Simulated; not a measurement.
# Sb2F6, PBE: a self-consistent calculation at fixed positions

Program: an electronic-structure code (development build), plane waves with its own PAW datasets. The cell is disordered. It was generated, and needn't be a real material. It carries a charge of -2 e.

## Input

Lengths are in Å, energies in eV and positions fractional. Keys for the starting density, mixing and convergence are left out.

```yaml
crystal:
  lattice:
    - [5.025565, -0.37437, 0.231183]
    - [0.929463, 5.864335, -0.309929]
    - [0.197142, -1.130245, 5.092599]
  atoms:
    - { symbol: Sb, position: [0.083579, 0.952571, 0.398019] }
    - { symbol: Sb, position: [0.886712, 0.556056, 0.825636] }
    - { symbol: F, position: [0.822806, 0.354859, 0.272225] }
    - { symbol: F, position: [0.394059, 0.356282, 0.2185] }
    - { symbol: F, position: [0.136395, 0.151074, 0.951098] }
    - { symbol: F, position: [0.3597, 0.798307, 0.859356] }
    - { symbol: F, position: [0.596223, 0.742297, 0.463671] }
    - { symbol: F, position: [0.605969, 0.999622, 0.145134] }
kpoints:
  mp_grid: { grid: [4, 3, 4], shift: [0.0, 0.0, 0.0] }
magnetization:
  spin_polarized: false
scf:
  occupations: { method: gaussian, width: 0.0219 }
  lower_state_search: "off"
hamiltonian:
  pseudopotentials: { kind: paw }
  xc: pbe
total_charge: -2
basis:
  ecutwfc: 420
```

## Result

- Free energy: -17799.5272 eV per cell, -2224.9409 eV per atom (its zero depends on the PAW datasets)
- Energy extrapolated to zero smearing: -17799.5263 eV per cell
- Valence electrons: 74
- k-points at the start of the run: 26
- Spin: not polarised

Electrons near each atom are the smooth valence density's integral over a sphere (radii in Å: Sb 1.40, F 0.96). The spheres may overlap, only waves up to 11 Å⁻¹ are summed, and the values aren't ionic charges.

| Atom | Electrons |
|---|---|
| Sb 1 | 12.62 |
| Sb 2 | 12.65 |
| F 3 | 6.57 |
| F 4 | 6.56 |
| F 5 | 6.58 |
| F 6 | 6.59 |
| F 7 | 6.60 |
| F 8 | 6.58 |

Long-wave Fourier components of the smooth valence density, as the integral over the cell of the density times exp(-iG·r), in electrons:

| h k l | d, Å | Re | Im |
|---|---|---|---|
| 0 1 0 | 5.709 | 4.15 | 4.99 |
| 0 0 1 | 5.004 | 4.32 | -9.11 |
| 1 0 0 | 4.990 | 6.48 | 1.39 |
| 0 1 -1 | 4.393 | 8.41 | 1.81 |
| 1 1 0 | 3.980 | -3.04 | -18.0 |
| 1 0 1 | 3.775 | -0.12 | 4.05 |
| 1 -1 0 | 3.568 | 1.24 | -7.19 |
| 0 1 1 | 3.344 | -15.0 | -15.8 |
| 1 -1 1 | 3.337 | -6.69 | -6.24 |
| 1 0 -1 | 3.333 | -3.09 | -9.25 |
| 1 1 -1 | 3.259 | -20.0 | 10.0 |
| 1 1 1 | 2.989 | -0.98 | -7.98 |
| 0 2 0 | 2.854 | 4.52 | 7.11 |
| 0 2 -1 | 2.828 | -15.6 | -5.44 |

This state isn't known to be the ground state.
